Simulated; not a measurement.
# SnF2N2H4SrPt3Al2, LDA: a self-consistent calculation at fixed positions

Program: an electronic-structure code (development build), plane waves with its own PAW datasets. The cell is a stack of two films. It was generated, and needn't be a real material.

## Input

Lengths are in Å, energies in eV and positions fractional. Keys for the starting density, mixing and convergence are left out.

```yaml
crystal:
  lattice:
    - [5.571375, -0.001786, -0.002194]
    - [-0.001192, 3.593668, -0.055326]
    - [-0.004558, -0.17229, 11.344848]
  atoms:
    - { symbol: Sn, position: [0.718842, 0.732258, 0.039964] }
    - { symbol: F, position: [0.700579, 0.244059, 0.34743] }
    - { symbol: F, position: [0.03497, 0.740671, 0.136678] }
    - { symbol: "N", position: [0.550473, 0.241781, 0.132629] }
    - { symbol: "N", position: [0.176696, 0.751887, 0.354218] }
    - { symbol: H, position: [0.350176, 0.24089, 0.130126] }
    - { symbol: H, position: [0.376164, 0.740276, 0.35369] }
    - { symbol: H, position: [0.606953, 0.240795, 0.204731] }
    - { symbol: H, position: [0.12113, 0.737379, 0.277164] }
    - { symbol: Sr, position: [0.92566, 0.090712, 0.533216] }
    - { symbol: Pt, position: [0.678837, 0.584269, 0.788777] }
    - { symbol: Pt, position: [0.18091, 0.591697, 0.793885] }
    - { symbol: Pt, position: [0.431242, 0.580182, 0.538335] }
    - { symbol: Al, position: [0.93191, 0.068358, 0.875307] }
    - { symbol: Al, position: [0.437247, 0.080677, 0.706406] }
kpoints:
  mp_grid: { grid: [3, 5, 2], shift: [0.0, 0.5, 0.5] }
magnetization:
  spin_polarized: false
scf:
  occupations: { method: fermi_dirac }
  lower_state_search: "off"
hamiltonian:
  pseudopotentials: { kind: paw }
  xc: lda
basis:
  ecutwfc: 420
```

## Result

- Free energy: -49483.9653 eV per cell, -3298.9310 eV per atom (its zero depends on the PAW datasets)
- Energy extrapolated to zero smearing: -49483.9046 eV per cell
- Valence electrons: 112
- k-points at the start of the run: 15
- Spin: not polarised

Electrons near each atom are the smooth valence density's integral over a sphere (radii in Å: Sn 1.40, F 0.96, N 1.02, H 0.66, Sr 1.40, Pt 1.40, Al 1.40). The spheres may overlap, only waves up to 11 Å⁻¹ are summed, and the values aren't ionic charges.

| Atom | Electrons |
|---|---|
| Sn 1 | 12.30 |
| F 2 | 6.60 |
| F 3 | 6.65 |
| N 4 | 5.26 |
| N 5 | 5.05 |
| H 6 | 0.76 |
| H 7 | 0.80 |
| H 8 | 1.26 |
| H 9 | 1.13 |
| Sr 10 | 8.01 |
| Pt 11 | 17.21 |
| Pt 12 | 17.15 |
| Pt 13 | 16.79 |
| Al 14 | 2.56 |
| Al 15 | 2.60 |

Long-wave Fourier components of the smooth valence density, as its integral over the cell times exp(-iG·r), in electrons:

| h k l | d, Å | Re | Im |
|---|---|---|---|
| 0 0 1 | 11.341 | -2.00 | 19.0 |
| 0 0 2 | 5.670 | -4.37 | 0.07 |
| 1 0 0 | 5.571 | -8.62 | 9.11 |
| 1 0 -1 | 5.002 | 2.89 | 15.5 |
| 1 0 1 | 4.999 | 11.9 | 9.70 |
| 1 0 -2 | 3.976 | -7.86 | 0.76 |
| 1 0 2 | 3.973 | -5.17 | 9.90 |
| 0 0 3 | 3.780 | -24.1 | -21.1 |
| 0 1 0 | 3.592 | -26.9 | 24.5 |
| 0 1 -1 | 3.455 | 10.4 | 30.7 |
| 0 1 1 | 3.395 | -10.8 | -9.96 |
| 1 0 -3 | 3.129 | -7.35 | 13.0 |
| 1 0 3 | 3.127 | 7.89 | 7.32 |
| 0 1 -2 | 3.078 | 8.33 | 5.52 |

This state isn't known to be the ground state.
